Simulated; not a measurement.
# Tl2IDyO4, a composed functional: a self-consistent calculation at fixed positions

Program: an electronic-structure code (development build), plane waves with its own PAW datasets. The cell is a known structure type with other elements put in, at an estimated volume. It was generated, and needn't be a real material.

## Input

Lengths are in Å, energies in eV and positions fractional. Keys for the starting density, mixing and convergence are left out.

```yaml
crystal:
  lattice:
    - [3.828205, 0.0, 0.0]
    - [0.0, 3.828205, 0.0]
    - [0.0, 0.0, 9.371797]
  atoms:
    - { symbol: Tl, position: [0.5, 0.5, 0.7409] }
    - { symbol: Tl, position: [0.5, 0.5, 0.2591] }
    - { symbol: I, position: [0.0, 0.0, 0.5] }
    - { symbol: Dy, position: [0.0, 0.0, 0.0] }
    - { symbol: O, position: [0.5, 0.0, 0.857] }
    - { symbol: O, position: [0.0, 0.5, 0.857] }
    - { symbol: O, position: [0.5, 0.0, 0.143] }
    - { symbol: O, position: [0.0, 0.5, 0.143] }
kpoints:
  mp_grid: { grid: [5, 5, 2], shift: [0.0, 0.0, 0.0] }
magnetization:
  spin_polarized: false
scf:
  occupations: { method: fermi_dirac }
  lower_state_search: "off"
hamiltonian:
  pseudopotentials: { kind: paw }
  xc:
    exchange: { pbe: { weight: 1.0, kappa: 0.862, mu: 0.1723 } }
    correlation: { pbe: { weight: 1.0, beta: 0.0764 } }
basis:
  ecutwfc: 420
```

## Result

- Free energy: -42977.0046 eV per cell, -5372.1256 eV per atom (its zero depends on the PAW datasets)
- Energy extrapolated to zero smearing: -42976.6838 eV per cell
- Valence electrons: 87
- k-points at the start of the run: 12
- Spin: not polarised

Electrons near each atom are the smooth valence density's integral over a sphere (radii in Å: Tl 1.40, I 1.40, Dy 1.40, O 0.95). The spheres may overlap, only waves up to 11 Å⁻¹ are summed, and the values aren't ionic charges.

| Atom | Electrons |
|---|---|
| Tl 1 | 11.32 |
| Tl 2 | 11.32 |
| I 3 | 15.05 |
| Dy 4 | 17.97 |
| O 5 | 5.62 |
| O 6 | 5.62 |
| O 7 | 5.62 |
| O 8 | 5.62 |

Long-wave Fourier components of the smooth valence density, as its integral over the cell times exp(-iG·r), in electrons:

| h k l | d, Å | Re | Im |
|---|---|---|---|
| 0 0 1 | 9.372 | 16.0 | 0.00 |
| 0 0 2 | 4.686 | 5.37 | 0.00 |
| 0 1 0 | 3.828 | 9.73 | 0.00 |
| 1 0 0 | 3.828 | 9.73 | 0.00 |
| 0 1 1 | 3.544 | 3.52 | 0.00 |
| 0 1 -1 | 3.544 | 3.52 | 0.00 |
| 1 0 1 | 3.544 | 3.52 | 0.00 |
| 1 0 -1 | 3.544 | 3.52 | 0.00 |
| 0 0 3 | 3.124 | -11.6 | 0.00 |
| 0 1 2 | 2.965 | 36.0 | 0.00 |
| 0 1 -2 | 2.965 | 36.0 | 0.00 |
| 1 0 2 | 2.965 | 36.0 | 0.00 |
| 1 0 -2 | 2.965 | 36.0 | 0.00 |
| 1 1 0 | 2.707 | 16.4 | 0.00 |

This state isn't known to be the ground state.
